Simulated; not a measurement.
# As2Ti2, r2SCAN: a self-consistent calculation at fixed positions

Program: an electronic-structure code (development build), plane waves with its own PAW datasets. The system is an isolated atom, molecule or cluster in a periodic box.

## Input

Lengths are in Å, energies in eV and positions fractional. Keys for the starting density, mixing and convergence are left out.

```yaml
crystal:
  lattice:
    - [14.935356, 0.0, 0.0]
    - [0.0, 14.935356, 0.0]
    - [0.0, 0.0, 14.935356]
  atoms:
    - { symbol: As, position: [0.5, 0.5, 0.5] }
    - { symbol: Ti, position: [0.649500507, 0.490457414, 0.490457414], spin: 1 }
    - { symbol: As, position: [0.639957922, 0.5, 0.639957922] }
    - { symbol: Ti, position: [0.490457414, 0.490457414, 0.649500507], spin: 1 }
kpoints:
  mp_grid: { grid: [1, 1, 1], shift: [0.0, 0.0, 0.0] }
magnetization:
  spin_polarized: true
scf:
  occupations: { method: fermi_dirac, width: 0.0484 }
hamiltonian:
  pseudopotentials: { kind: paw }
  xc: r2scan
basis:
  ecutwfc: 500
```

## Result

- Free energy: -14732.1895 eV per cell, -3683.0474 eV per atom (its zero depends on the PAW datasets)
- Energy extrapolated to zero smearing: -14732.1895 eV per cell
- Valence electrons: 54
- k-points at the start of the run: 1 (the crystal's symmetry wasn't imposed)
- Spin: collinear
- Total spin moment of the cell: about 0.0 μB

Electrons near each atom are the smooth valence density's integral over a sphere (radii in Å: As 1.40, Ti 1.40). The spheres may overlap, only waves up to 11 Å⁻¹ are summed, and the values aren't ionic charges. The spin moments are the program's own, from other spheres that don't overlap.

| Atom | Electrons | Spin moment, μB |
|---|---|---|
| As 1 | 14.36 | 0.00 |
| Ti 2 | 11.04 | 0.84 |
| As 3 | 14.36 | 0.00 |
| Ti 4 | 11.04 | -0.84 |

Long-wave Fourier components of the smooth valence density, as its integral over the cell times exp(-iG·r), in electrons:

| h k l | d, Å | Re | Im |
|---|---|---|---|
| 0 0 1 | 14.935 | -42.8 | 20.1 |
| 0 1 0 | 14.935 | -52.7 | -1.34 |
| 1 0 0 | 14.935 | -42.8 | 20.1 |
| 0 1 1 | 10.561 | 42.3 | -18.6 |
| 0 1 -1 | 10.561 | 41.3 | 20.7 |
| 1 0 1 | 10.561 | 26.0 | -31.5 |
| 1 0 -1 | 10.561 | 42.0 | 0.00 |
| 1 1 0 | 10.561 | 42.3 | -18.6 |
| 1 -1 0 | 10.561 | 41.3 | -20.7 |
| 1 1 1 | 8.623 | -26.4 | 29.9 |
| 1 1 -1 | 8.623 | -41.0 | -0.75 |
| 1 -1 1 | 8.623 | -24.5 | 31.6 |
| 1 -1 -1 | 8.623 | -41.0 | 0.75 |
| 0 0 2 | 7.468 | 19.1 | -23.1 |

This state isn't known to be the ground state.
